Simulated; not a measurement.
# Mg8Tl8, a composed functional: a self-consistent calculation at fixed positions

Program: an electronic-structure code (development build), plane waves with its own PAW datasets. The cell is a slab in vacuum. It was generated, and needn't be a real material.

## Input

Lengths are in Å, energies in eV and positions fractional. Keys for the starting density, mixing and convergence are left out.

```yaml
crystal:
  lattice:
    - [3.667362, 0.0, 0.0]
    - [0.010882, 3.667494, 0.0]
    - [0.0, 0.0, 40.790498]
  atoms:
    - { symbol: Mg, position: [0.998297, 0.999568, 0.021492] }
    - { symbol: Mg, position: [0.980884, 0.988362, 0.114085] }
    - { symbol: Mg, position: [0.003975, 0.976879, 0.199653] }
    - { symbol: Mg, position: [0.909489, 0.915404, 0.29005] }
    - { symbol: Mg, position: [0.92569, 0.995921, 0.380705] }
    - { symbol: Mg, position: [0.034994, 0.996163, 0.474648] }
    - { symbol: Mg, position: [0.998133, 0.988359, 0.566526] }
    - { symbol: Mg, position: [0.017679, 0.126705, 0.643361] }
    - { symbol: Tl, position: [0.445932, 0.523856, 0.064779] }
    - { symbol: Tl, position: [0.475753, 0.467553, 0.152124] }
    - { symbol: Tl, position: [0.570052, 0.54152, 0.252226] }
    - { symbol: Tl, position: [0.428963, 0.517607, 0.340192] }
    - { symbol: Tl, position: [0.543918, 0.462401, 0.425567] }
    - { symbol: Tl, position: [0.545722, 0.577277, 0.519648] }
    - { symbol: Tl, position: [0.505729, 0.604078, 0.603182] }
    - { symbol: Tl, position: [0.494975, 0.579844, 0.686033] }
kpoints:
  mp_grid: { grid: [5, 5, 1], shift: [0.0, 0.0, 0.0] }
magnetization:
  spin_polarized: false
scf:
  occupations: { method: fermi_dirac }
  lower_state_search: "off"
hamiltonian:
  pseudopotentials: { kind: paw }
  xc: { exchange: { b88: 0.68, pbe: 0.32 }, correlation: lda }
basis:
  ecutwfc: 420
```

## Result

- Free energy: -108051.8447 eV per cell, -6753.2403 eV per atom (its zero depends on the PAW datasets)
- Energy extrapolated to zero smearing: -108051.7301 eV per cell
- Valence electrons: 184
- k-points at the start of the run: 13
- Spin: not polarised

Electrons near each atom are the smooth valence density's integral over a sphere (radii in Å: Mg 1.40, Tl 1.40). The spheres may overlap, only waves up to 11 Å⁻¹ are summed, and the values aren't ionic charges.

| Atom | Electrons |
|---|---|
| Mg 1 | 8.75 |
| Mg 2 | 8.84 |
| Mg 3 | 8.74 |
| Mg 4 | 9.00 |
| Mg 5 | 8.86 |
| Mg 6 | 8.78 |
| Mg 7 | 8.94 |
| Mg 8 | 8.89 |
| Tl 9 | 11.37 |
| Tl 10 | 11.42 |
| Tl 11 | 11.46 |
| Tl 12 | 11.41 |
| Tl 13 | 11.38 |
| Tl 14 | 11.39 |
| Tl 15 | 11.51 |
| Tl 16 | 11.30 |

Long-wave Fourier components of the smooth valence density, as its integral over the cell times exp(-iG·r), in electrons:

| h k l | d, Å | Re | Im |
|---|---|---|---|
| 0 0 1 | 40.791 | -42.0 | -47.6 |
| 0 0 2 | 20.395 | 9.58 | -41.3 |
| 0 0 3 | 13.597 | 13.3 | -2.79 |
| 0 0 4 | 10.198 | -13.9 | -7.51 |
| 0 0 5 | 8.158 | -2.24 | -14.1 |
| 0 0 6 | 6.798 | 5.19 | -4.71 |
| 0 0 7 | 5.827 | 2.61 | 1.23 |
| 0 0 8 | 5.099 | 0.09 | -11.1 |
| 0 0 9 | 4.532 | -3.85 | -15.8 |
| 0 0 10 | 4.079 | -0.97 | 1.95 |
| 0 0 11 | 3.708 | -6.27 | 1.45 |
| 0 1 0 | 3.667 | -4.70 | 14.8 |
| 1 0 0 | 3.667 | -5.21 | 6.59 |
| 0 1 1 | 3.653 | 8.90 | -7.39 |

This state isn't known to be the ground state.
